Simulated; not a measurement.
# AsReCa3, r2SCAN: a self-consistent calculation at fixed positions

Program: an electronic-structure code (development build), plane waves with its own PAW datasets. The cell is a known structure type with other elements put in, at an estimated volume. It was generated, and needn't be a real material.

## Input

Lengths are in Å, energies in eV and positions fractional. Keys for the starting density, mixing and convergence are left out.

```yaml
crystal:
  lattice:
    - [4.827487, 0.0, 0.0]
    - [0.0, 4.827487, 0.0]
    - [0.0, 0.0, 4.827487]
  atoms:
    - { symbol: As, position: [0.5, 0.5, 0.5] }
    - { symbol: Re, position: [0.0, 0.0, 0.0] }
    - { symbol: Ca, position: [0.0, 0.5, 0.5] }
    - { symbol: Ca, position: [0.5, 0.0, 0.5] }
    - { symbol: Ca, position: [0.5, 0.5, 0.0] }
kpoints:
  mp_grid: { grid: [4, 4, 4], shift: [0.0, 0.0, 0.0] }
magnetization:
  spin_polarized: false
scf:
  occupations: { method: fermi_dirac }
  lower_state_search: "off"
hamiltonian:
  pseudopotentials: { kind: paw }
  xc: r2scan
basis:
  ecutwfc: 500
```

## Result

- Free energy: -21204.2309 eV per cell, -4240.8462 eV per atom (its zero depends on the PAW datasets)
- Energy extrapolated to zero smearing: -21204.1182 eV per cell
- Valence electrons: 60
- k-points at the start of the run: 10
- Spin: not polarised

Electrons near each atom are the smooth valence density's integral over a sphere (radii in Å: As 1.40, Re 1.40, Ca 1.40). The spheres may overlap, only waves up to 11 Å⁻¹ are summed, and the values aren't ionic charges.

| Atom | Electrons |
|---|---|
| As 1 | 14.98 |
| Re 2 | 13.30 |
| Ca 3 | 8.85 |
| Ca 4 | 8.85 |
| Ca 5 | 8.85 |

Long-wave Fourier components of the smooth valence density, as its integral over the cell times exp(-iG·r), in electrons:

| h k l | d, Å | Re | Im |
|---|---|---|---|
| 0 0 1 | 4.827 | -8.74 | 0.00 |
| 0 1 0 | 4.827 | -8.74 | 0.00 |
| 1 0 0 | 4.827 | -8.74 | 0.00 |
| 0 1 1 | 3.413 | 14.2 | 0.00 |
| 0 1 -1 | 3.413 | 14.2 | 0.00 |
| 1 0 1 | 3.413 | 14.2 | 0.00 |
| 1 0 -1 | 3.413 | 14.2 | 0.00 |
| 1 1 0 | 3.413 | 14.2 | 0.00 |
| 1 -1 0 | 3.413 | 14.2 | 0.00 |
| 1 1 1 | 2.787 | 13.7 | 0.00 |
| 1 1 -1 | 2.787 | 13.7 | 0.00 |
| 1 -1 1 | 2.787 | 13.7 | 0.00 |
| 1 -1 -1 | 2.787 | 13.7 | 0.00 |
| 0 0 2 | 2.414 | 28.6 | 0.00 |

This state isn't known to be the ground state.
